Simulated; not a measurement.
# Sn2Al2Na3, r2SCAN: a self-consistent calculation at fixed positions

Program: an electronic-structure code (development build), plane waves with its own PAW datasets. The cell is a known structure type with other elements put in, at an estimated volume. It was generated, and needn't be a real material.

## Input

Lengths are in Å, energies in eV and positions fractional. Keys for the starting density, mixing and convergence are left out.

```yaml
crystal:
  lattice:
    - [0.0, 0.0, 4.676148]
    - [4.223099, 0.0, 0.0]
    - [2.111549, 9.361281, -2.338074]
  atoms:
    - { symbol: Sn, position: [0.3584, 0.6416, 0.7168] }
    - { symbol: Sn, position: [0.6416, 0.3584, 0.2832] }
    - { symbol: Al, position: [0.4351, 0.0649, 0.8702] }
    - { symbol: Al, position: [0.5649, 0.9351, 0.1298] }
    - { symbol: Na, position: [0.0, 0.5, 0.0] }
    - { symbol: Na, position: [0.1832, 0.8168, 0.3664] }
    - { symbol: Na, position: [0.8168, 0.1832, 0.6336] }
kpoints:
  mp_grid: { grid: [4, 5, 2], shift: [0.5, 0.0, 0.5] }
magnetization:
  spin_polarized: false
scf:
  occupations: { method: fermi_dirac }
  lower_state_search: "off"
hamiltonian:
  pseudopotentials: { kind: paw }
  xc: r2scan
basis:
  ecutwfc: 500
```

## Result

- Free energy: -17624.0056 eV per cell, -2517.7151 eV per atom (its zero depends on the PAW datasets)
- Energy extrapolated to zero smearing: -17623.9453 eV per cell
- Valence electrons: 61
- k-points at the start of the run: 20
- Spin: not polarised

Electrons near each atom are the smooth valence density's integral over a sphere (radii in Å: Sn 1.40, Al 1.40, Na 1.40). The spheres may overlap, only waves up to 11 Å⁻¹ are summed, and the values aren't ionic charges.

| Atom | Electrons |
|---|---|
| Sn 1 | 12.39 |
| Sn 2 | 12.39 |
| Al 3 | 2.18 |
| Al 4 | 2.18 |
| Na 5 | 8.23 |
| Na 6 | 8.26 |
| Na 7 | 8.26 |

Long-wave Fourier components of the smooth valence density, as its integral over the cell times exp(-iG·r), in electrons:

| h k l | d, Å | Re | Im |
|---|---|---|---|
| 0 0 1 | 9.361 | -4.81 | 0.00 |
| 0 0 2 | 4.681 | -14.2 | 0.00 |
| 1 0 0 | 4.537 | -2.55 | 0.00 |
| 1 0 -1 | 4.537 | -2.56 | 0.00 |
| 0 1 0 | 4.120 | -12.0 | 0.00 |
| 0 1 1 | 4.120 | -12.0 | 0.00 |
| 1 0 1 | 3.742 | 10.0 | 0.00 |
| 1 0 -2 | 3.742 | 10.0 | 0.00 |
| 0 1 2 | 3.498 | -3.41 | 0.00 |
| 0 1 -1 | 3.498 | -3.41 | 0.00 |
| 1 1 0 | 3.134 | 22.5 | 0.00 |
| 1 -1 -1 | 3.134 | 22.5 | 0.00 |
| 0 0 3 | 3.120 | 26.7 | 0.00 |
| 1 -1 -2 | 2.972 | -19.5 | 0.00 |

This state isn't known to be the ground state.
